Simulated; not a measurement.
# Cu2Si2Sm2, PBE +U: a self-consistent calculation at fixed positions

Program: an electronic-structure code (development build), plane waves with its own PAW datasets. The cell matches entry 1542216 of the Crystallography Open Database, at 0.998 times its volume per atom.

## Input

Lengths are in Å, energies in eV and positions fractional. Keys for the starting density, mixing and convergence are left out.

```yaml
crystal:
  lattice:
    - [4.1825012, 0.0, 0.0]
    - [-2.0912506, 3.62215597, 0.0]
    - [0.0, 0.0, 7.66442095]
  atoms:
    - { symbol: Cu, position: [0.3333, 0.6667, 0.25], spin: 1.0 }
    - { symbol: Cu, position: [0.6666, 0.3333, 0.75], spin: -1.0 }
    - { symbol: Si, position: [0.3333, 0.6667, 0.75], spin: 0.0 }
    - { symbol: Si, position: [0.6666, 0.3333, 0.25], spin: 0.0 }
    - { symbol: Sm, position: [0.0, 0.0, 0.0], spin: 5.0 }
    - { symbol: Sm, position: [0.0, 0.0, 0.5], spin: -5.0 }
kpoints:
  mp_grid: { grid: [5, 5, 3], shift: [0.0, 0.0, 0.0] }
magnetization:
  spin_polarized: true
scf:
  occupations: { method: fermi_dirac }
hamiltonian:
  pseudopotentials: { kind: paw }
  xc: pbe
  hubbard:
    projectors: all-electron-ortho-atomic
    sites:
      - { species: Cu, l: d, u_eff: 1.79 }
      - { species: Sm, l: f, u_eff: 5.02 }
basis:
  ecutwfc: 420
```

## Result

- Free energy: -31011.5474 eV per cell, -5168.5912 eV per atom (its zero depends on the PAW datasets)
- Energy extrapolated to zero smearing: -31011.4547 eV per cell
- Valence electrons: 78
- k-points at the start of the run: 38
- Spin: collinear
- Total spin moment of the cell: about 0.0 μB

Electrons near each atom are the smooth valence density's integral over a sphere (radii in Å: Cu 1.40, Si 1.40, Sm 1.40). The spheres may overlap, only waves up to 11 Å⁻¹ are summed, and the values aren't ionic charges. The spin moments are the program's own, from other spheres that don't overlap.

| Atom | Electrons | Spin moment, μB |
|---|---|---|
| Cu 1 | 18.79 | 0.00 |
| Cu 2 | 18.79 | 0.00 |
| Si 3 | 3.45 | 0.00 |
| Si 4 | 3.45 | 0.00 |
| Sm 5 | 13.70 | 5.36 |
| Sm 6 | 13.70 | -5.36 |

Long-wave Fourier components of the smooth valence density, as its integral over the cell times exp(-iG·r), in electrons:

| h k l | d, Å | Re | Im |
|---|---|---|---|
| 0 0 2 | 3.832 | -14.6 | 0.00 |
| 0 1 0 | 3.622 | 2.89 | 0.00 |
| 1 0 0 | 3.622 | 2.88 | -0.01 |
| 1 -1 0 | 3.622 | 2.88 | -0.01 |
| 0 1 1 | 3.275 | 23.8 | 0.00 |
| 0 1 -1 | 3.275 | -23.8 | 0.00 |
| 1 0 1 | 3.275 | -23.8 | -0.01 |
| 1 0 -1 | 3.275 | 23.8 | 0.01 |
| 1 -1 1 | 3.275 | 23.8 | 0.01 |
| 1 -1 -1 | 3.275 | -23.8 | -0.01 |
| 0 1 2 | 2.632 | 29.4 | 0.00 |
| 0 1 -2 | 2.632 | 29.4 | 0.00 |
| 1 0 2 | 2.632 | 29.4 | 0.00 |
| 1 0 -2 | 2.632 | 29.4 | 0.00 |

A later search on this cell and these settings reached a lower state, so the state above isn't the ground state. An open f shell has many self-consistent states, and a run often ends in a higher one.
